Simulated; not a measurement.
# Ba4Ge2GaN2, PBEsol: a self-consistent calculation at fixed positions

Program: an electronic-structure code (development build), plane waves with its own PAW datasets. The cell is a crystal's, with a point defect. It was generated, and needn't be a real material.

## Input

Lengths are in Å, energies in eV and positions fractional. Keys for the starting density, mixing and convergence are left out.

```yaml
crystal:
  lattice:
    - [7.485564, -0.002838, 0.010232]
    - [-0.001648, 4.350244, -0.001141]
    - [-3.098215, -0.00121, 9.061621]
  atoms:
    - { symbol: Ba, position: [0.799417, 0.258719, 0.03642] }
    - { symbol: Ba, position: [0.204335, 0.751008, 0.961142] }
    - { symbol: Ba, position: [0.814643, 0.240233, 0.613189] }
    - { symbol: Ba, position: [0.183477, 0.760509, 0.377824] }
    - { symbol: Ge, position: [0.333518, 0.251849, 0.70223] }
    - { symbol: Ge, position: [0.656144, 0.755161, 0.296522] }
    - { symbol: Ga, position: [0.456897, 0.236478, 0.240243] }
    - { symbol: "N", position: [0.183243, 0.252025, 0.172677] }
    - { symbol: "N", position: [0.814152, 0.750725, 0.824608] }
kpoints:
  mp_grid: { grid: [3, 4, 2], shift: [0.5, 0.0, 0.0] }
magnetization:
  spin_polarized: false
scf:
  occupations: { method: fermi_dirac, width: 0.0781 }
  lower_state_search: "off"
hamiltonian:
  pseudopotentials: { kind: paw }
  xc: pbesol
total_charge: 1
basis:
  ecutwfc: 420
```

## Result

- Free energy: -36466.0453 eV per cell, -4051.7828 eV per atom (its zero depends on the PAW datasets)
- Energy extrapolated to zero smearing: -36465.9257 eV per cell
- Valence electrons: 90
- k-points at the start of the run: 14
- Spin: not polarised

Electrons near each atom are the smooth valence density's integral over a sphere (radii in Å: Ba 1.40, Ge 1.40, Ga 1.40, N 1.02). The spheres may overlap, only waves up to 11 Å⁻¹ are summed, and the values aren't ionic charges.

| Atom | Electrons |
|---|---|
| Ba 1 | 7.34 |
| Ba 2 | 7.35 |
| Ba 3 | 7.30 |
| Ba 4 | 7.31 |
| Ge 5 | 12.47 |
| Ge 6 | 12.76 |
| Ga 7 | 12.20 |
| N 8 | 4.61 |
| N 9 | 4.38 |

Long-wave Fourier components of the smooth valence density, as its integral over the cell times exp(-iG·r), in electrons:

| h k l | d, Å | Re | Im |
|---|---|---|---|
| 0 0 1 | 9.066 | 1.56 | -12.5 |
| 1 0 0 | 7.086 | -10.5 | -3.53 |
| 1 0 -1 | 6.734 | 1.20 | -12.3 |
| 1 0 1 | 4.873 | 8.72 | 10.8 |
| 1 0 -2 | 4.540 | 24.2 | 2.59 |
| 0 0 2 | 4.533 | -23.6 | -1.28 |
| 0 1 0 | 4.350 | 1.57 | -10.4 |
| 0 1 -1 | 3.923 | -8.67 | 0.77 |
| 0 1 1 | 3.921 | 7.18 | -1.71 |
| 2 0 -1 | 3.733 | 20.0 | 10.3 |
| 1 -1 0 | 3.709 | 9.87 | -8.90 |
| 1 1 0 | 3.706 | -11.5 | 8.79 |
| 1 -1 -1 | 3.655 | -6.27 | 0.21 |
| 1 1 -1 | 3.653 | 6.61 | -3.12 |

This state isn't known to be the ground state.
